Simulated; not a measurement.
# Al2S8P2, r2SCAN: a self-consistent calculation at fixed positions

Program: an electronic-structure code (development build), plane waves with its own PAW datasets. The cell is a slab in vacuum. It was generated, and needn't be a real material.

## Input

Lengths are in Å, energies in eV and positions fractional. Keys for the starting density, mixing and convergence are left out.

```yaml
crystal:
  lattice:
    - [5.581125, 0.0, 0.0]
    - [-0.030306, 10.447747, 0.0]
    - [0.0, 0.0, 21.37984997]
  atoms:
    - { symbol: Al, position: [0.492604, 0.493406, 0.4001577] }
    - { symbol: S, position: [0.171782, 0.999351, 0.48050052] }
    - { symbol: S, position: [0.773984, 0.841092, 0.59239098] }
    - { symbol: S, position: [0.178059, 0.672879, 0.53607835] }
    - { symbol: S, position: [0.806334, 0.828698, 0.42210582] }
    - { symbol: Al, position: [0.997044, 0.842663, 0.51022976] }
    - { symbol: S, position: [0.733947, 0.51645, 0.46932892] }
    - { symbol: S, position: [0.24356, 0.3315, 0.60242939] }
    - { symbol: S, position: [0.727696, 0.149298, 0.54574151] }
    - { symbol: S, position: [0.249938, 0.338982, 0.41470492] }
    - { symbol: P, position: [0.994515, 0.989246, 0.39961714] }
    - { symbol: P, position: [0.991486, 0.496163, 0.39757061] }
kpoints:
  mp_grid: { grid: [3, 2, 1], shift: [0.0, 0.0, 0.0] }
magnetization:
  spin_polarized: false
scf:
  occupations: { method: methfessel_paxton, width: 0.0168 }
  lower_state_search: "off"
hamiltonian:
  pseudopotentials: { kind: paw }
  xc: r2scan
efield:
  axis: 3
  dipole_correction: true
basis:
  ecutwfc: 500
```

## Result

- Free energy: -9837.2745 eV per cell, -819.7729 eV per atom (its zero depends on the PAW datasets)
- Energy extrapolated to zero smearing: -9837.2740 eV per cell
- Valence electrons: 64
- k-points at the start of the run: 4
- Spin: not polarised

Electrons near each atom are the smooth valence density's integral over a sphere (radii in Å: Al 1.40, S 1.32, P 1.39). The spheres may overlap, only waves up to 11 Å⁻¹ are summed, and the values aren't ionic charges.

| Atom | Electrons |
|---|---|
| Al 1 | 2.46 |
| S 2 | 5.64 |
| S 3 | 5.04 |
| S 4 | 5.14 |
| S 5 | 5.53 |
| Al 6 | 3.28 |
| S 7 | 5.50 |
| S 8 | 4.68 |
| S 9 | 4.71 |
| S 10 | 5.37 |
| P 11 | 4.79 |
| P 12 | 4.52 |

Long-wave Fourier components of the smooth valence density, as the integral over the cell of the density times exp(-iG·r), in electrons:

| h k l | d, Å | Re | Im |
|---|---|---|---|
| 0 0 1 | 21.380 | -56.1 | -5.00 |
| 0 0 2 | 10.690 | 36.1 | 7.68 |
| 0 1 0 | 10.448 | -0.44 | 3.28 |
| 0 1 1 | 9.387 | 0.20 | -0.93 |
| 0 1 -1 | 9.387 | -0.62 | -6.12 |
| 0 1 2 | 7.472 | 1.14 | -0.12 |
| 0 1 -2 | 7.472 | 2.23 | 8.13 |
| 0 0 3 | 7.127 | -13.0 | -7.16 |
| 0 1 3 | 5.887 | -2.60 | 0.03 |
| 0 1 -3 | 5.887 | -3.27 | -8.33 |
| 1 0 0 | 5.581 | 13.1 | 0.83 |
| 1 0 1 | 5.400 | -11.2 | -4.36 |
| 1 0 -1 | 5.400 | -11.5 | 2.47 |
| 0 0 4 | 5.345 | -4.52 | 4.36 |

This state isn't known to be the ground state.
